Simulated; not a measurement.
# Cs2FeBr6K, r2SCAN with spin-orbit coupling: a self-consistent calculation at fixed positions

Program: an electronic-structure code (development build), plane waves with its own PAW datasets. The cell is a known structure type with other elements put in, at an estimated volume. It was generated, and needn't be a real material.

## Input

Lengths are in Å, energies in eV and positions fractional. Keys for the starting density, mixing and convergence are left out.

```yaml
crystal:
  lattice:
    - [0.0, 5.365695, 5.365695]
    - [5.365695, 0.0, 5.365695]
    - [5.365695, 5.365695, 0.0]
  atoms:
    - { symbol: Cs, position: [0.75, 0.75, 0.75] }
    - { symbol: Cs, position: [0.25, 0.25, 0.25] }
    - { symbol: Fe, position: [0.0, 0.0, 0.0] }
    - { symbol: Br, position: [0.7696, 0.7696, 0.2304] }
    - { symbol: Br, position: [0.2304, 0.2304, 0.7696] }
    - { symbol: Br, position: [0.2304, 0.7696, 0.7696] }
    - { symbol: Br, position: [0.7696, 0.2304, 0.2304] }
    - { symbol: Br, position: [0.7696, 0.2304, 0.7696] }
    - { symbol: Br, position: [0.2304, 0.7696, 0.2304] }
    - { symbol: K, position: [0.5, 0.5, 0.5] }
kpoints:
  mp_grid: { grid: [3, 3, 3], shift: [0.0, 0.0, 0.0] }
magnetization:
  noncollinear: true
  spin_orbit: true
scf:
  occupations: { method: fermi_dirac }
hamiltonian:
  pseudopotentials: { kind: paw_fr }
  xc: r2scan
basis:
  ecutwfc: 500
```

## Result

- Free energy: -34122.4534 eV per cell, -3412.2453 eV per atom (its zero depends on the PAW datasets)
- Energy extrapolated to zero smearing: -34122.3287 eV per cell
- Valence electrons: 85
- k-points at the start of the run: 4
- Spin: spinor wavefunctions, with every site's spin moment under 0.01 μB

Electrons near each atom are the smooth valence density's integral over a sphere (radii in Å: Cs 1.40, Fe 1.40, Br 1.40, K 1.40). The spheres may overlap, only waves up to 11 Å⁻¹ are summed, and the values aren't ionic charges.

| Atom | Electrons |
|---|---|
| Cs 1 | 6.68 |
| Cs 2 | 6.68 |
| Fe 3 | 15.49 |
| Br 4 | 6.14 |
| Br 5 | 6.14 |
| Br 6 | 6.14 |
| Br 7 | 6.14 |
| Br 8 | 6.14 |
| Br 9 | 6.14 |
| K 10 | 7.96 |

Long-wave Fourier components of the smooth valence density, as its integral over the cell times exp(-iG·r), in electrons:

| h k l | d, Å | Re | Im |
|---|---|---|---|
| 0 0 1 | 6.196 | 11.2 | 0.00 |
| 0 1 0 | 6.196 | 11.2 | 0.00 |
| 1 0 0 | 6.196 | 11.2 | 0.00 |
| 1 1 1 | 6.196 | 11.2 | 0.00 |
| 0 1 1 | 5.366 | 20.0 | 0.00 |
| 1 0 1 | 5.366 | 20.0 | 0.00 |
| 1 1 0 | 5.366 | 20.0 | 0.00 |
| 0 1 -1 | 3.794 | 19.6 | 0.00 |
| 1 0 -1 | 3.794 | 19.6 | 0.00 |
| 1 1 2 | 3.794 | 19.6 | 0.00 |
| 1 2 1 | 3.794 | 19.6 | 0.00 |
| 1 -1 0 | 3.794 | 19.6 | 0.00 |
| 2 1 1 | 3.794 | 19.6 | 0.00 |
| 0 1 2 | 3.236 | 5.64 | 0.00 |

A later search on this cell and these settings reached a state 151 meV per atom lower, so the state above isn't the ground state.
